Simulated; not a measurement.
# Si, PBE: a self-consistent calculation at fixed positions

Program: an electronic-structure code (development build), plane waves with its own PAW datasets. The system is an isolated atom, molecule or cluster in a periodic box.

## Input

Lengths are in Å, energies in eV and positions fractional. Keys for the starting density, mixing and convergence are left out.

```yaml
crystal:
  lattice:
    - [6.589671, 0.0, 0.0]
    - [0.0, 5.990605, 0.0]
    - [0.0, 0.0, 7.43022]
  atoms:
    - { symbol: Si, position: [0.797117, 0.658314, 0.793218] }
kpoints:
  mp_grid: { grid: [1, 1, 1], shift: [0.0, 0.0, 0.0] }
magnetization:
  spin_polarized: false
scf:
  occupations: { method: fermi_dirac }
  lower_state_search: "off"
hamiltonian:
  pseudopotentials: { kind: paw }
  xc: pbe
basis:
  ecutwfc: 420
```

## Result

- Free energy: -630.6674 eV per cell, -630.6674 eV per atom (its zero depends on the PAW datasets)
- Energy extrapolated to zero smearing: -630.4794 eV per cell
- Valence electrons: 4
- k-points at the start of the run: 1
- Spin: not polarised

Electrons near each atom are the smooth valence density's integral over a sphere (radii in Å: Si 1.40). The spheres may overlap, only waves up to 11 Å⁻¹ are summed, and the values aren't ionic charges.

| Atom | Electrons |
|---|---|
| Si 1 | 2.55 |

Long-wave Fourier components of the smooth valence density, as its integral over the cell times exp(-iG·r), in electrons:

| h k l | d, Å | Re | Im |
|---|---|---|---|
| 0 0 1 | 7.430 | 0.83 | 3.00 |
| 1 0 0 | 6.590 | 0.86 | 2.83 |
| 0 1 0 | 5.991 | -1.55 | 2.38 |
| 1 0 1 | 4.930 | -1.96 | 1.25 |
| 1 0 -1 | 4.930 | 2.32 | -0.06 |
| 0 1 1 | 4.664 | -2.13 | -0.67 |
| 0 1 -1 | 4.664 | 1.48 | 1.67 |
| 1 1 0 | 4.433 | -2.04 | -0.59 |
| 1 -1 0 | 4.433 | 1.37 | -1.63 |
| 1 1 1 | 3.807 | 0.01 | -1.68 |
| 1 1 -1 | 3.807 | -0.88 | 1.43 |
| 1 -1 1 | 3.807 | 1.53 | 0.69 |
| 1 -1 -1 | 3.807 | -0.95 | -1.38 |
| 0 0 2 | 3.715 | -1.28 | 0.77 |

This state isn't known to be the ground state.
